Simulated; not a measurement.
# Ca2Os2O6, PBEsol +U: a self-consistent calculation at fixed positions

Program: an electronic-structure code (development build), plane waves with its own PAW datasets. The cell is a known structure type with other elements put in, at an estimated volume. It was generated, and needn't be a real material.

## Input

Lengths are in Å, energies in eV and positions fractional. Keys for the starting density, mixing and convergence are left out.

```yaml
crystal:
  lattice:
    - [3.15860976, 0.0, 0.0]
    - [1.57930488, -4.97586152, 0.0]
    - [0.0, 0.0, -7.35132312]
  atoms:
    - { symbol: Ca, position: [0.25028, 0.49944, 0.013] }
    - { symbol: Ca, position: [0.74972, 0.50056, 0.513] }
    - { symbol: Os, position: [0.0002, 0.9996, 0.761] }
    - { symbol: Os, position: [0.9998, 0.0004, 0.261] }
    - { symbol: O, position: [0.92547, 0.14906, 0.00793] }
    - { symbol: O, position: [0.07453, 0.85094, 0.50793] }
    - { symbol: O, position: [0.62873, 0.74254, 0.80835] }
    - { symbol: O, position: [0.37127, 0.25746, 0.30835] }
    - { symbol: O, position: [0.62505, 0.7499, 0.20729] }
    - { symbol: O, position: [0.37495, 0.2501, 0.70729] }
kpoints:
  mp_grid: { grid: [6, 4, 3], shift: [0.5, 0.0, 0.5] }
magnetization:
  spin_polarized: false
scf:
  occupations: { method: fermi_dirac, width: 0.0521 }
  lower_state_search: "off"
hamiltonian:
  pseudopotentials: { kind: paw }
  xc: pbesol
  hubbard:
    projectors: all-electron-ortho-atomic
    sites:
      - { species: Os, l: d, u_eff: 1.36 }
      - { species: O, l: p, u_eff: 2.33 }
basis:
  ecutwfc: 420
```

## Result

- Free energy: -29449.1375 eV per cell, -2944.9138 eV per atom (its zero depends on the PAW datasets)
- Energy extrapolated to zero smearing: -29449.1037 eV per cell
- Valence electrons: 88
- k-points at the start of the run: 24
- Spin: not polarised

Electrons near each atom are the smooth valence density's integral over a sphere (radii in Å: Ca 1.40, Os 1.40, O 0.95). The spheres may overlap, only waves up to 11 Å⁻¹ are summed, and the values aren't ionic charges.

| Atom | Electrons |
|---|---|
| Ca 1 | 8.60 |
| Ca 2 | 8.60 |
| Os 3 | 15.22 |
| Os 4 | 15.22 |
| O 5 | 5.78 |
| O 6 | 5.78 |
| O 7 | 5.70 |
| O 8 | 5.70 |
| O 9 | 5.71 |
| O 10 | 5.71 |

Eigenvalues of the Hubbard occupation matrices (for one spin):

- Os 3 5d: 0.37 0.40 0.61 0.74 0.95
- Os 4 5d: 0.37 0.40 0.61 0.74 0.95
- O 5 2p: 0.79 0.86 0.88
- O 6 2p: 0.79 0.86 0.88
- O 7 2p: 0.81 0.86 0.88
- O 8 2p: 0.81 0.86 0.88
- O 9 2p: 0.81 0.86 0.87
- O 10 2p: 0.81 0.86 0.87

Long-wave Fourier components of the smooth valence density, as the integral over the cell of the density times exp(-iG·r), in electrons:

| h k l | d, Å | Re | Im |
|---|---|---|---|
| 0 1 0 | 4.976 | 15.6 | 0.00 |
| 0 1 1 | 4.121 | -0.15 | -1.83 |
| 0 1 -1 | 4.121 | 0.15 | -1.83 |
| 0 0 2 | 3.676 | -14.1 | 1.37 |
| 1 0 0 | 3.011 | 13.4 | 0.00 |
| 1 1 0 | 3.011 | 13.4 | 0.00 |
| 0 1 2 | 2.957 | -22.8 | 3.43 |
| 0 1 -2 | 2.957 | -22.8 | -3.43 |
| 1 0 1 | 2.786 | -0.61 | -2.90 |
| 1 0 -1 | 2.786 | 0.61 | -2.90 |
| 1 1 1 | 2.786 | 0.61 | 2.90 |
| 1 1 -1 | 2.786 | -0.61 | 2.90 |
| 0 2 0 | 2.488 | 5.92 | 0.00 |
| 0 2 1 | 2.357 | 0.24 | -7.04 |

This state isn't known to be the ground state.
